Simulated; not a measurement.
# SmHg2In, PBE: a self-consistent calculation at fixed positions

Program: an electronic-structure code (development build), plane waves with its own PAW datasets. The cell is a known structure type with other elements put in, then strained and with its atoms displaced. It was generated, and needn't be a real material.

## Input

Lengths are in Å, energies in eV and positions fractional. Keys for the starting density, mixing and convergence are left out.

```yaml
crystal:
  lattice:
    - [0.009248, 3.788466, 3.775365]
    - [3.786776, 0.151837, 3.632776]
    - [3.88268, 3.74178, 0.055934]
  atoms:
    - { symbol: Sm, position: [0.510242, 0.497251, 0.539428] }
    - { symbol: Hg, position: [0.330136, 0.213677, 0.236022] }
    - { symbol: Hg, position: [0.733185, 0.811491, 0.710437] }
    - { symbol: In, position: [0.99246, 0.988424, 0.01502] }
kpoints:
  mp_grid: { grid: [4, 4, 4], shift: [0.5, 0.5, 0.0] }
magnetization:
  spin_polarized: false
scf:
  occupations: { method: fermi_dirac }
  lower_state_search: "off"
hamiltonian:
  pseudopotentials: { kind: paw }
  xc: pbe
basis:
  ecutwfc: 420
```

## Result

- Free energy: -41466.0188 eV per cell, -10366.5047 eV per atom (its zero depends on the PAW datasets)
- Energy extrapolated to zero smearing: -41465.6131 eV per cell
- Valence electrons: 69
- k-points at the start of the run: 32
- Spin: not polarised

Electrons near each atom are the smooth valence density's integral over a sphere (radii in Å: Sm 1.40, Hg 1.40, In 1.40). The spheres may overlap, only waves up to 11 Å⁻¹ are summed, and the values aren't ionic charges.

| Atom | Electrons |
|---|---|
| Sm 1 | 13.72 |
| Hg 2 | 18.65 |
| Hg 3 | 18.64 |
| In 4 | 11.38 |

Long-wave Fourier components of the smooth valence density, as its integral over the cell times exp(-iG·r), in electrons:

| h k l | d, Å | Re | Im |
|---|---|---|---|
| 1 1 1 | 4.391 | 1.21 | 3.36 |
| 1 0 0 | 4.378 | -11.0 | 3.07 |
| 0 0 1 | 4.297 | -3.84 | 1.50 |
| 0 1 0 | 4.155 | 7.69 | -0.25 |
| 0 1 1 | 3.828 | -9.36 | -5.20 |
| 1 0 1 | 3.684 | -8.23 | -2.78 |
| 1 1 0 | 3.671 | -8.80 | 8.50 |
| 1 1 2 | 2.694 | 35.7 | -3.15 |
| 1 0 -1 | 2.682 | 34.8 | -5.52 |
| 2 1 1 | 2.674 | 33.8 | -8.55 |
| 1 2 1 | 2.618 | 34.7 | -5.41 |
| 1 -1 0 | 2.617 | 31.9 | -2.91 |
| 0 1 -1 | 2.533 | 32.2 | -1.86 |
| 0 1 2 | 2.313 | -2.80 | 1.61 |

This state isn't known to be the ground state.
